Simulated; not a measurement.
# B3Sr2Cu, PBE +U: a self-consistent calculation at fixed positions

Program: an electronic-structure code (development build), plane waves with its own PAW datasets. The cell is a known structure type with other elements put in, at an estimated volume. It was generated, and needn't be a real material.

## Input

Lengths are in Å, energies in eV and positions fractional. Keys for the starting density, mixing and convergence are left out.

```yaml
crystal:
  lattice:
    - [0.0, 0.0, 3.498196]
    - [0.0, -3.910307, 0.0]
    - [6.349069, 1.955153, -1.749098]
  atoms:
    - { symbol: B, position: [0.0, 0.0, 0.0] }
    - { symbol: Sr, position: [0.3521, 0.8521, 0.7042] }
    - { symbol: Sr, position: [0.6479, 0.1479, 0.2958] }
    - { symbol: Cu, position: [0.0, 0.5, 0.0] }
    - { symbol: B, position: [0.1547, 0.6547, 0.3094] }
    - { symbol: B, position: [0.8453, 0.3453, 0.6906] }
kpoints:
  mp_grid: { grid: [5, 5, 3], shift: [0.0, 0.0, 0.0] }
magnetization:
  spin_polarized: false
scf:
  occupations: { method: fermi_dirac, width: 0.0804 }
  lower_state_search: "off"
hamiltonian:
  pseudopotentials: { kind: paw }
  xc: pbe
  hubbard:
    projectors: all-electron-ortho-atomic
    sites: [{ species: Cu, l: d, u_eff: 6.66 }]
basis:
  ecutwfc: 420
```

## Result

- Free energy: -14172.4310 eV per cell, -2362.0718 eV per atom (its zero depends on the PAW datasets)
- Energy extrapolated to zero smearing: -14172.3826 eV per cell
- Valence electrons: 48
- k-points at the start of the run: 38
- Spin: not polarised

Electrons near each atom are the smooth valence density's integral over a sphere (radii in Å: B 1.15, Sr 1.40, Cu 1.40). The spheres may overlap, only waves up to 11 Å⁻¹ are summed, and the values aren't ionic charges.

| Atom | Electrons |
|---|---|
| B 1 | 2.80 |
| Sr 2 | 8.44 |
| Sr 3 | 8.44 |
| Cu 4 | 19.45 |
| B 5 | 2.65 |
| B 6 | 2.65 |

Eigenvalues of the Hubbard occupation matrices (for one spin):

- Cu 4 3d: 0.90 0.97 0.97 0.98 0.99

Long-wave Fourier components of the smooth valence density, as its integral over the cell times exp(-iG·r), in electrons:

| h k l | d, Å | Re | Im |
|---|---|---|---|
| 0 0 1 | 6.349 | 13.8 | 0.00 |
| 0 1 0 | 3.737 | -9.06 | 0.00 |
| 0 1 -1 | 3.737 | -9.06 | 0.00 |
| 1 0 0 | 3.373 | 12.3 | 0.00 |
| 1 0 -1 | 3.373 | 12.3 | 0.00 |
| 0 0 2 | 3.175 | 5.92 | 0.00 |
| 0 1 1 | 2.872 | -18.8 | 0.00 |
| 0 1 -2 | 2.872 | -18.8 | 0.00 |
| 1 0 1 | 2.696 | 20.4 | 0.00 |
| 1 0 -2 | 2.696 | 20.4 | 0.00 |
| 1 1 -1 | 2.607 | -22.4 | 0.00 |
| 1 -1 0 | 2.607 | -22.4 | 0.00 |
| 1 1 0 | 2.412 | -9.47 | 0.00 |
| 1 1 -2 | 2.412 | -9.47 | 0.00 |

This state isn't known to be the ground state.
